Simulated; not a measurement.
# Ca2Na2C3O9Se, PBE: a self-consistent calculation at fixed positions

Program: an electronic-structure code (development build), plane waves with its own PAW datasets. The cell is a crystal's, with a point defect. It was generated, and needn't be a real material.

## Input

Lengths are in Å, energies in eV and positions fractional. Keys for the starting density, mixing and convergence are left out.

```yaml
crystal:
  lattice:
    - [-5.057611, -0.090798, -0.182712]
    - [0.030022, -5.881764, 3.480633]
    - [0.232504, 6.00448, 3.671095]
  atoms:
    - { symbol: Ca, position: [0.49806, 0.779002, 0.224775] }
    - { symbol: Ca, position: [0.507119, 0.21304, 0.744697] }
    - { symbol: Na, position: [0.995897, 0.918507, 0.938373] }
    - { symbol: Na, position: [0.486885, 0.61386, 0.594485] }
    - { symbol: C, position: [0.983945, 0.876056, 0.473325] }
    - { symbol: C, position: [0.002826, 0.482509, 0.867122] }
    - { symbol: O, position: [0.998198, 0.880362, 0.295684] }
    - { symbol: O, position: [0.015303, 0.262971, 0.865233] }
    - { symbol: O, position: [0.764824, 0.84599, 0.533454] }
    - { symbol: O, position: [0.233447, 0.539737, 0.853153] }
    - { symbol: O, position: [0.249727, 0.873657, 0.5759] }
    - { symbol: O, position: [0.754828, 0.557333, 0.858486] }
    - { symbol: C, position: [0.485603, 0.224695, 0.224829] }
    - { symbol: O, position: [0.483822, 0.033795, 0.034342] }
    - { symbol: O, position: [0.48691, 0.192065, 0.414079] }
    - { symbol: O, position: [0.48255, 0.413056, 0.203215] }
    - { symbol: Se, position: [0.029717, 0.208211, 0.420451] }
kpoints:
  mp_grid: { grid: [4, 3, 3], shift: [0.5, 0.5, 0.5] }
magnetization:
  spin_polarized: false
scf:
  occupations: { method: fermi_dirac }
  lower_state_search: "off"
hamiltonian:
  pseudopotentials: { kind: paw }
  xc: pbe
basis:
  ecutwfc: 420
```

## Result

- Free energy: -17938.2772 eV per cell, -1055.1928 eV per atom (its zero depends on the PAW datasets)
- Energy extrapolated to zero smearing: -17938.1963 eV per cell
- Valence electrons: 120
- k-points at the start of the run: 18
- Spin: not polarised

Electrons near each atom are the smooth valence density's integral over a sphere (radii in Å: Ca 1.40, Na 1.40, C 1.06, O 0.95, Se 1.40). The spheres may overlap, only waves up to 11 Å⁻¹ are summed, and the values aren't ionic charges.

| Atom | Electrons |
|---|---|
| Ca 1 | 8.43 |
| Ca 2 | 8.49 |
| Na 3 | 8.23 |
| Na 4 | 8.42 |
| C 5 | 5.56 |
| C 6 | 5.23 |
| O 7 | 6.02 |
| O 8 | 5.68 |
| O 9 | 6.00 |
| O 10 | 5.99 |
| O 11 | 5.73 |
| O 12 | 5.84 |
| C 13 | 4.89 |
| O 14 | 5.81 |
| O 15 | 5.75 |
| O 16 | 5.80 |
| Se 17 | 15.08 |

Long-wave Fourier components of the smooth valence density, as its integral over the cell times exp(-iG·r), in electrons:

| h k l | d, Å | Re | Im |
|---|---|---|---|
| 0 0 1 | 6.202 | -10.4 | 1.53 |
| 0 1 0 | 6.033 | 10.4 | -5.13 |
| 0 1 -1 | 5.938 | -7.27 | 14.7 |
| 1 0 0 | 5.045 | -2.97 | -4.88 |
| 1 0 -1 | 4.077 | 0.10 | -3.44 |
| 1 -1 0 | 3.957 | 15.9 | 1.50 |
| 1 1 -1 | 3.909 | -5.19 | 10.6 |
| 1 1 0 | 3.789 | 7.18 | -2.42 |
| 1 -1 1 | 3.784 | -8.07 | -14.5 |
| 1 0 1 | 3.769 | -0.45 | 6.16 |
| 0 1 1 | 3.567 | -8.21 | -9.83 |
| 0 1 -2 | 3.509 | -3.41 | 4.08 |
| 0 2 -1 | 3.417 | 12.9 | -7.35 |
| 0 0 2 | 3.101 | 4.69 | 17.5 |

This state isn't known to be the ground state.
